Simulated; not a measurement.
# B4Ir4Ca2, r2SCAN: a self-consistent calculation at fixed positions

Program: an electronic-structure code (development build), plane waves with its own PAW datasets. The cell matches entry 7209442 of the Crystallography Open Database, at 1.026 times its volume per atom.

## Input

Lengths are in Å, energies in eV and positions fractional. Keys for the starting density, mixing and convergence are left out.

```yaml
crystal:
  lattice:
    - [0.0, 4.667519, 2.963272]
    - [0.0, -4.667519, 2.963272]
    - [5.408715, 0.0, -2.963272]
  atoms:
    - { symbol: B, position: [0.3202, 0.6798, 0.0] }
    - { symbol: B, position: [0.6798, 0.3202, 0.0] }
    - { symbol: B, position: [0.4298, 0.5702, 0.5] }
    - { symbol: B, position: [0.0702, 0.9298, 0.5] }
    - { symbol: Ir, position: [0.371, 0.371, 0.742] }
    - { symbol: Ir, position: [0.629, 0.629, 0.258] }
    - { symbol: Ir, position: [0.379, 0.879, 0.758] }
    - { symbol: Ir, position: [0.121, 0.621, 0.242] }
    - { symbol: Ca, position: [0.0, 0.0, 0.0] }
    - { symbol: Ca, position: [0.75, 0.25, 0.5] }
kpoints:
  mp_grid: { grid: [4, 4, 4], shift: [0.0, 0.0, 0.0] }
magnetization:
  spin_polarized: false
scf:
  occupations: { method: fermi_dirac }
  lower_state_search: "off"
hamiltonian:
  pseudopotentials: { kind: paw }
  xc: r2scan
basis:
  ecutwfc: 500
```

## Result

- Free energy: -52072.2225 eV per cell, -5207.2222 eV per atom (its zero depends on the PAW datasets)
- Energy extrapolated to zero smearing: -52072.2008 eV per cell
- Valence electrons: 100
- k-points at the start of the run: 18
- Spin: not polarised

Electrons near each atom are the smooth valence density's integral over a sphere (radii in Å: B 1.15, Ir 1.40, Ca 1.40). The spheres may overlap, only waves up to 11 Å⁻¹ are summed, and the values aren't ionic charges.

| Atom | Electrons |
|---|---|
| B 1 | 3.13 |
| B 2 | 3.13 |
| B 3 | 3.13 |
| B 4 | 3.13 |
| Ir 5 | 16.42 |
| Ir 6 | 16.42 |
| Ir 7 | 16.42 |
| Ir 8 | 16.42 |
| Ca 9 | 8.43 |
| Ca 10 | 8.43 |

Long-wave Fourier components of the smooth valence density, as its integral over the cell times exp(-iG·r), in electrons:

| h k l | d, Å | Re | Im |
|---|---|---|---|
| 0 1 0 | 4.541 | -12.8 | 12.8 |
| 0 1 -1 | 4.541 | -12.8 | -12.8 |
| 1 0 0 | 4.541 | -12.8 | -12.8 |
| 1 0 -1 | 4.541 | -12.8 | 12.8 |
| 1 -1 1 | 3.534 | 5.80 | 0.00 |
| 1 -1 -1 | 3.534 | 5.80 | 0.00 |
| 0 1 1 | 2.925 | 19.1 | 19.1 |
| 0 1 -2 | 2.925 | 19.1 | -19.1 |
| 1 0 1 | 2.925 | 19.1 | -19.1 |
| 1 0 -2 | 2.925 | 19.1 | 19.1 |
| 0 0 2 | 2.704 | -20.5 | 0.00 |
| 1 -2 0 | 2.670 | -4.98 | 4.98 |
| 1 -2 1 | 2.670 | -4.98 | -4.98 |
| 2 -1 0 | 2.670 | -4.98 | 4.98 |

This state isn't known to be the ground state.
